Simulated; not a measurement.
# CsZn4P3, a composed functional: a self-consistent calculation at fixed positions

Program: an electronic-structure code (development build), plane waves with its own PAW datasets. The cell is a known structure type with other elements put in, then strained and with its atoms displaced. It was generated, and needn't be a real material.

## Input

Lengths are in Å, energies in eV and positions fractional. Keys for the starting density, mixing and convergence are left out.

```yaml
crystal:
  lattice:
    - [4.183949, 0.0056, 0.003706]
    - [0.0056, 4.198879, -0.003681]
    - [0.009374, -0.009311, 10.609552]
  atoms:
    - { symbol: Cs, position: [0.005418, 0.989358, 0.504284] }
    - { symbol: Zn, position: [0.005839, 0.514494, 0.150671] }
    - { symbol: Zn, position: [0.4558, 0.017373, 0.154191] }
    - { symbol: Zn, position: [0.998769, 0.50686, 0.831899] }
    - { symbol: Zn, position: [0.492377, 0.969539, 0.854341] }
    - { symbol: P, position: [0.517317, 0.475276, 0.27665] }
    - { symbol: P, position: [0.538585, 0.523557, 0.727848] }
    - { symbol: P, position: [0.0108, 0.018284, 0.998971] }
kpoints:
  mp_grid: { grid: [4, 4, 2], shift: [0.0, 0.0, 0.5] }
magnetization:
  spin_polarized: false
scf:
  occupations: { method: fermi_dirac }
  lower_state_search: "off"
hamiltonian:
  pseudopotentials: { kind: paw }
  xc:
    exchange: { pbe: { weight: 1.0, kappa: 0.723, mu: 0.2063 } }
    correlation: pbe
basis:
  ecutwfc: 420
```

## Result

- Free energy: -21165.0859 eV per cell, -2645.6357 eV per atom (its zero depends on the PAW datasets)
- Energy extrapolated to zero smearing: -21165.0748 eV per cell
- Valence electrons: 72
- k-points at the start of the run: 16
- Spin: not polarised

Electrons near each atom are the smooth valence density's integral over a sphere (radii in Å: Cs 1.40, Zn 1.40, P 1.39). The spheres may overlap, only waves up to 11 Å⁻¹ are summed, and the values aren't ionic charges.

| Atom | Electrons |
|---|---|
| Cs 1 | 6.71 |
| Zn 2 | 11.23 |
| Zn 3 | 11.26 |
| Zn 4 | 11.31 |
| Zn 5 | 11.28 |
| P 6 | 4.48 |
| P 7 | 4.61 |
| P 8 | 4.52 |

Long-wave Fourier components of the smooth valence density, as its integral over the cell times exp(-iG·r), in electrons:

| h k l | d, Å | Re | Im |
|---|---|---|---|
| 0 0 1 | 10.610 | 21.2 | 0.57 |
| 0 0 2 | 5.305 | -12.5 | -0.69 |
| 0 1 0 | 4.199 | 1.56 | 2.06 |
| 1 0 0 | 4.184 | 2.17 | -2.71 |
| 0 1 -1 | 3.907 | 2.79 | 1.44 |
| 0 1 1 | 3.902 | -2.85 | -0.24 |
| 1 0 1 | 3.895 | -4.09 | -1.38 |
| 1 0 -1 | 3.890 | 0.94 | -2.85 |
| 0 0 3 | 3.537 | -34.4 | -1.28 |
| 0 1 -2 | 3.295 | 13.6 | -1.25 |
| 0 1 2 | 3.289 | 9.85 | 0.16 |
| 1 0 2 | 3.288 | 5.57 | -1.67 |
| 1 0 -2 | 3.282 | 9.84 | 1.72 |
| 1 1 0 | 2.968 | -24.9 | -2.90 |

This state isn't known to be the ground state.
